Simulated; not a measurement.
# Li4Sn2Cd2S8, r2SCAN: a self-consistent calculation at fixed positions

Program: an electronic-structure code (development build), plane waves with its own PAW datasets. The cell is a crystal's, with a point defect. It was generated, and needn't be a real material. It carries a charge of +1 e.

## Input

Lengths are in Å, energies in eV and positions fractional. Keys for the starting density, mixing and convergence are left out.

```yaml
crystal:
  lattice:
    - [8.009838, 0.04344, 0.058761]
    - [0.03805, 7.047608, -0.004877]
    - [0.047926, -0.004541, 6.556354]
  atoms:
    - { symbol: Li, position: [0.478467, 0.165552, 0.816895] }
    - { symbol: Sn, position: [0.014971, 0.814798, 0.306315] }
    - { symbol: Cd, position: [0.498785, 0.825615, 0.314608] }
    - { symbol: Cd, position: [0.012755, 0.203607, 0.828772] }
    - { symbol: S, position: [0.510135, 0.150052, 0.120332] }
    - { symbol: S, position: [0.005001, 0.765373, 0.688309] }
    - { symbol: S, position: [0.529432, 0.808667, 0.67527] }
    - { symbol: S, position: [0.998367, 0.153836, 0.196612] }
    - { symbol: S, position: [0.22036, 0.377482, 0.655739] }
    - { symbol: S, position: [0.236634, 0.653877, 0.171795] }
    - { symbol: S, position: [0.718917, 0.33322, 0.666862] }
    - { symbol: S, position: [0.732855, 0.654527, 0.200573] }
    - { symbol: Sn, position: [0.28299, 0.362195, 0.300233] }
    - { symbol: Li, position: [0.237791, 0.70761, 0.783823] }
    - { symbol: Li, position: [0.763263, 0.377514, 0.318788] }
    - { symbol: Li, position: [0.763651, 0.642979, 0.792685] }
kpoints:
  mp_grid: { grid: [3, 3, 3], shift: [0.0, 0.5, 0.0] }
magnetization:
  spin_polarized: false
scf:
  occupations: { method: fermi_dirac, width: 0.071 }
  lower_state_search: "off"
hamiltonian:
  pseudopotentials: { kind: paw }
  xc: r2scan
total_charge: 1
basis:
  ecutwfc: 500
```

## Result

- Free energy: -36694.6380 eV per cell, -2293.4149 eV per atom (its zero depends on the PAW datasets)
- Energy extrapolated to zero smearing: -36694.5921 eV per cell
- Valence electrons: 127
- k-points at the start of the run: 14
- Spin: not polarised

Electrons near each atom are the smooth valence density's integral over a sphere (radii in Å: Li 1.40, Sn 1.40, Cd 1.40, S 1.32). The spheres may overlap, only waves up to 11 Å⁻¹ are summed, and the values aren't ionic charges.

| Atom | Electrons |
|---|---|
| Li 1 | 3.06 |
| Sn 2 | 12.20 |
| Cd 3 | 18.85 |
| Cd 4 | 18.68 |
| S 5 | 5.21 |
| S 6 | 5.31 |
| S 7 | 5.23 |
| S 8 | 5.28 |
| S 9 | 5.39 |
| S 10 | 5.59 |
| S 11 | 5.16 |
| S 12 | 5.36 |
| Sn 13 | 12.22 |
| Li 14 | 3.17 |
| Li 15 | 3.02 |
| Li 16 | 3.00 |

Long-wave Fourier components of the smooth valence density, as the integral over the cell of the density times exp(-iG·r), in electrons:

| h k l | d, Å | Re | Im |
|---|---|---|---|
| 1 0 0 | 8.009 | 7.62 | -11.3 |
| 0 1 0 | 7.047 | 3.86 | 3.18 |
| 0 0 1 | 6.556 | -5.82 | -17.6 |
| 1 1 0 | 5.319 | -6.44 | -12.2 |
| 1 -1 0 | 5.262 | 6.36 | 21.9 |
| 1 0 1 | 5.110 | 1.27 | 21.1 |
| 1 0 -1 | 5.037 | 17.0 | -18.0 |
| 0 1 -1 | 4.804 | -21.0 | -12.5 |
| 0 1 1 | 4.796 | 27.9 | -16.4 |
| 1 1 1 | 4.148 | 15.2 | 2.57 |
| 1 -1 1 | 4.126 | -1.18 | -0.09 |
| 1 1 -1 | 4.113 | -7.38 | -12.4 |
| 1 -1 -1 | 4.082 | 3.50 | 2.15 |
| 2 0 0 | 4.004 | 27.7 | -5.53 |

This state isn't known to be the ground state.
